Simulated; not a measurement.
# Sr2H2I2, r2SCAN with spin-orbit coupling: a self-consistent calculation at fixed positions

Program: an electronic-structure code (development build), plane waves with its own PAW datasets. The cell matches entry 9009184 of the Crystallography Open Database, at 0.982 times its volume per atom.

## Input

Lengths are in Å, energies in eV and positions fractional. Keys for the starting density, mixing and convergence are left out.

```yaml
crystal:
  lattice:
    - [4.344437, 0.0, 0.0]
    - [0.0, 4.344437, 0.0]
    - [0.0, 0.0, 8.398649]
  atoms:
    - { symbol: Sr, position: [0.0, 0.5, 0.2] }
    - { symbol: Sr, position: [0.5, 0.0, 0.8] }
    - { symbol: H, position: [0.0, 0.0, 0.0] }
    - { symbol: H, position: [0.5, 0.5, 0.0] }
    - { symbol: I, position: [0.0, 0.5, 0.7] }
    - { symbol: I, position: [0.5, 0.0, 0.3] }
kpoints:
  mp_grid: { grid: [4, 4, 2], shift: [0.5, 0.5, 0.0] }
magnetization:
  noncollinear: true
  spin_orbit: true
scf:
  occupations: { method: gaussian, width: 0.0233 }
hamiltonian:
  pseudopotentials: { kind: paw_fr }
  xc: r2scan
basis:
  ecutwfc: 500
```

## Result

- Free energy: -22172.4780 eV per cell, -3695.4130 eV per atom (its zero depends on the PAW datasets)
- Energy extrapolated to zero smearing: -22172.4780 eV per cell
- Valence electrons: 56
- k-points at the start of the run: 6
- Spin: spinor wavefunctions, with every site's spin moment under 0.01 μB

Electrons near each atom are the smooth valence density's integral over a sphere (radii in Å: Sr 1.40, H 0.66, I 1.40). The spheres may overlap, only waves up to 11 Å⁻¹ are summed, and the values aren't ionic charges.

| Atom | Electrons |
|---|---|
| Sr 1 | 7.99 |
| Sr 2 | 7.99 |
| H 3 | 0.62 |
| H 4 | 0.62 |
| I 5 | 15.22 |
| I 6 | 15.22 |

Long-wave Fourier components of the smooth valence density, as its integral over the cell times exp(-iG·r), in electrons:

| h k l | d, Å | Re | Im |
|---|---|---|---|
| 0 0 1 | 8.399 | -2.21 | 0.00 |
| 0 0 2 | 4.199 | -28.9 | 0.00 |
| 0 1 1 | 3.859 | 0.00 | -12.0 |
| 0 1 -1 | 3.859 | 0.00 | 12.0 |
| 1 0 1 | 3.859 | 0.00 | 12.0 |
| 1 0 -1 | 3.859 | 0.00 | -12.0 |
| 1 1 0 | 3.072 | -28.5 | 0.00 |
| 1 -1 0 | 3.072 | -28.5 | 0.00 |
| 0 1 2 | 3.019 | 0.00 | 17.5 |
| 0 1 -2 | 3.019 | 0.00 | -17.5 |
| 1 0 2 | 3.019 | 0.00 | -17.5 |
| 1 0 -2 | 3.019 | 0.00 | 17.5 |
| 1 1 1 | 2.885 | 4.91 | 0.00 |
| 1 1 -1 | 2.885 | 4.91 | 0.00 |

This state isn't known to be the ground state.
